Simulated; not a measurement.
# Th2Ti4O12, PBE +U: a self-consistent calculation at fixed positions

Program: an electronic-structure code (development build), plane waves with its own PAW datasets. The cell is a known structure type with other elements put in, at an estimated volume. It was generated, and needn't be a real material.

## Input

Lengths are in Å, energies in eV and positions fractional. Keys for the starting density, mixing and convergence are left out.

```yaml
crystal:
  lattice:
    - [-1.59075583, 5.79112633, -6.20587716]
    - [5.02464943, -1.93037544, 0.0]
    - [1.59075583, 1.93037544, 6.20587716]
  atoms:
    - { symbol: Th, position: [0.0, 0.0, 0.0] }
    - { symbol: Th, position: [0.5, 0.0, 0.5] }
    - { symbol: Ti, position: [0.216245, 0.25605, 0.607315] }
    - { symbol: Ti, position: [0.716245, 0.25605, 0.107315] }
    - { symbol: Ti, position: [0.283755, 0.74395, 0.892685] }
    - { symbol: Ti, position: [0.783755, 0.74395, 0.392685] }
    - { symbol: O, position: [0.33445, 0.64608, 0.64273] }
    - { symbol: O, position: [0.83445, 0.64608, 0.14273] }
    - { symbol: O, position: [0.16555, 0.35392, 0.85727] }
    - { symbol: O, position: [0.66555, 0.35392, 0.35727] }
    - { symbol: O, position: [0.27371, 0.20014, 0.37901] }
    - { symbol: O, position: [0.77371, 0.20014, 0.87901] }
    - { symbol: O, position: [0.22629, 0.79986, 0.12099] }
    - { symbol: O, position: [0.72629, 0.79986, 0.62099] }
    - { symbol: O, position: [0.43761, 0.15575, 0.84292] }
    - { symbol: O, position: [0.93761, 0.15575, 0.34292] }
    - { symbol: O, position: [0.06239, 0.84425, 0.65708] }
    - { symbol: O, position: [0.56239, 0.84425, 0.15708] }
kpoints:
  mp_grid: { grid: [3, 4, 3], shift: [0.0, 0.0, 0.0] }
magnetization:
  spin_polarized: false
scf:
  occupations: { method: fermi_dirac, width: 0.0328 }
hamiltonian:
  pseudopotentials: { kind: paw }
  xc: pbe
  hubbard:
    projectors: all-electron-ortho-atomic
    sites:
      - { species: Ti, l: d, u_eff: 1.35 }
      - { species: O, l: p, u_eff: 5.54 }
basis:
  ecutwfc: 420
```

## Result

- Free energy: -43272.2869 eV per cell, -2404.0159 eV per atom (its zero depends on the PAW datasets)
- Energy extrapolated to zero smearing: -43272.2869 eV per cell
- Valence electrons: 144
- k-points at the start of the run: 19
- Spin: not polarised

Electrons near each atom are the smooth valence density's integral over a sphere (radii in Å: Th 1.40, Ti 1.40, O 0.95). The spheres may overlap, only waves up to 11 Å⁻¹ are summed, and the values aren't ionic charges.

| Atom | Electrons |
|---|---|
| Th 1 | 8.52 |
| Th 2 | 8.52 |
| Ti 3 | 11.52 |
| Ti 4 | 11.52 |
| Ti 5 | 11.52 |
| Ti 6 | 11.52 |
| O 7 | 5.82 |
| O 8 | 5.82 |
| O 9 | 5.82 |
| O 10 | 5.82 |
| O 11 | 5.81 |
| O 12 | 5.81 |
| O 13 | 5.81 |
| O 14 | 5.81 |
| O 15 | 5.80 |
| O 16 | 5.80 |
| O 17 | 5.80 |
| O 18 | 5.80 |

Eigenvalues of the Hubbard occupation matrices (for one spin):

- Ti 3 3d: 0.13 0.15 0.15 0.27 0.29
- Ti 4 3d: 0.13 0.15 0.15 0.27 0.29
- Ti 5 3d: 0.13 0.15 0.15 0.27 0.29
- Ti 6 3d: 0.13 0.15 0.15 0.27 0.29
- O 7 2p: 0.81 0.84 0.86
- O 8 2p: 0.81 0.84 0.86
- O 9 2p: 0.81 0.84 0.86
- O 10 2p: 0.81 0.84 0.86
- O 11 2p: 0.81 0.83 0.84
- O 12 2p: 0.81 0.83 0.84
- O 13 2p: 0.81 0.83 0.84
- O 14 2p: 0.81 0.83 0.84
- O 15 2p: 0.81 0.86 0.87
- O 16 2p: 0.81 0.86 0.87
- O 17 2p: 0.81 0.86 0.87
- O 18 2p: 0.81 0.86 0.87

Long-wave Fourier components of the smooth valence density, as its integral over the cell times exp(-iG·r), in electrons:

| h k l | d, Å | Re | Im |
|---|---|---|---|
| 1 0 -1 | 6.206 | -23.0 | 0.00 |
| 0 1 0 | 4.867 | 18.8 | 0.00 |
| 1 -1 -1 | 4.396 | -14.7 | 0.00 |
| 1 0 1 | 3.535 | 28.5 | 0.00 |
| 2 -1 0 | 3.535 | 28.5 | 0.00 |
| 1 1 -1 | 3.438 | 36.3 | 0.00 |
| 2 0 0 | 3.366 | -32.9 | 0.00 |
| 1 -1 1 | 3.366 | -32.9 | 0.00 |
| 2 0 -2 | 3.103 | 11.5 | 0.00 |
| 2 -1 -2 | 2.972 | 35.6 | 0.00 |
| 3 -1 -1 | 2.843 | 2.96 | 0.00 |
| 0 0 2 | 2.843 | 2.96 | 0.00 |
| 3 0 -1 | 2.596 | -12.5 | 0.00 |
| 0 1 -2 | 2.596 | -12.5 | 0.00 |

This state isn't known to be the ground state.
